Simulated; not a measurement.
# O8As2Ni2, PBE: a self-consistent calculation at fixed positions

Program: an electronic-structure code (development build), plane waves with its own PAW datasets. The cell is a slab in vacuum. It was generated, and needn't be a real material.

## Input

Lengths are in Å, energies in eV and positions fractional. Keys for the starting density, mixing and convergence are left out.

```yaml
crystal:
  lattice:
    - [9.615571, 0.0, 0.0]
    - [0.119772, 4.735439, 0.0]
    - [0.0, 0.0, 15.555055]
  atoms:
    - { symbol: O, position: [0.229126, 0.211555, 0.039254] }
    - { symbol: O, position: [0.987758, 0.760996, 0.043528] }
    - { symbol: As, position: [0.362922, 0.479785, 0.040293] }
    - { symbol: As, position: [0.85608, 0.518762, 0.043243] }
    - { symbol: O, position: [0.265983, 0.708127, 0.132792] }
    - { symbol: O, position: [0.956975, 0.276288, 0.132044] }
    - { symbol: O, position: [0.462698, 0.259027, 0.145965] }
    - { symbol: O, position: [0.762783, 0.718264, 0.146307] }
    - { symbol: O, position: [0.536376, 0.752841, 0.042697] }
    - { symbol: O, position: [0.70337, 0.229688, 0.036758] }
    - { symbol: Ni, position: [0.618557, 0.001681, 0.150246] }
    - { symbol: Ni, position: [0.121176, 0.002749, 0.129372] }
kpoints:
  mp_grid: { grid: [2, 4, 1], shift: [0.0, 0.5, 0.0] }
magnetization:
  spin_polarized: false
scf:
  occupations: { method: fermi_dirac }
  lower_state_search: "off"
hamiltonian:
  pseudopotentials: { kind: paw }
  xc: pbe
basis:
  ecutwfc: 420
```

## Result

- Free energy: -25910.7013 eV per cell, -2159.2251 eV per atom (its zero depends on the PAW datasets)
- Energy extrapolated to zero smearing: -25910.3975 eV per cell
- Valence electrons: 114
- k-points at the start of the run: 4
- Spin: not polarised

Electrons near each atom are the smooth valence density's integral over a sphere (radii in Å: O 0.95, As 1.40, Ni 1.38). The spheres may overlap, only waves up to 11 Å⁻¹ are summed, and the values aren't ionic charges.

| Atom | Electrons |
|---|---|
| O 1 | 5.52 |
| O 2 | 5.57 |
| As 3 | 14.09 |
| As 4 | 14.48 |
| O 5 | 5.45 |
| O 6 | 5.42 |
| O 7 | 5.40 |
| O 8 | 5.44 |
| O 9 | 5.31 |
| O 10 | 5.34 |
| Ni 11 | 17.37 |
| Ni 12 | 17.29 |

Long-wave Fourier components of the smooth valence density, as its integral over the cell times exp(-iG·r), in electrons:

| h k l | d, Å | Re | Im |
|---|---|---|---|
| 0 0 1 | 15.555 | 89.1 | -59.0 |
| 1 0 0 | 9.613 | -1.61 | 1.95 |
| 1 0 1 | 8.177 | 1.92 | 2.07 |
| 1 0 -1 | 8.177 | -1.71 | -1.30 |
| 0 0 2 | 7.777 | 33.7 | -80.8 |
| 1 0 2 | 6.046 | 3.21 | -2.27 |
| 1 0 -2 | 6.046 | 2.27 | -1.90 |
| 0 0 3 | 5.185 | -12.7 | -58.8 |
| 2 0 0 | 4.806 | -3.39 | -6.03 |
| 0 1 0 | 4.735 | 5.83 | -0.57 |
| 2 0 1 | 4.592 | -17.0 | 1.99 |
| 2 0 -1 | 4.592 | 9.84 | 1.64 |
| 1 0 3 | 4.564 | -1.17 | -5.97 |
| 1 0 -3 | 4.564 | 4.88 | 2.88 |

This state isn't known to be the ground state.
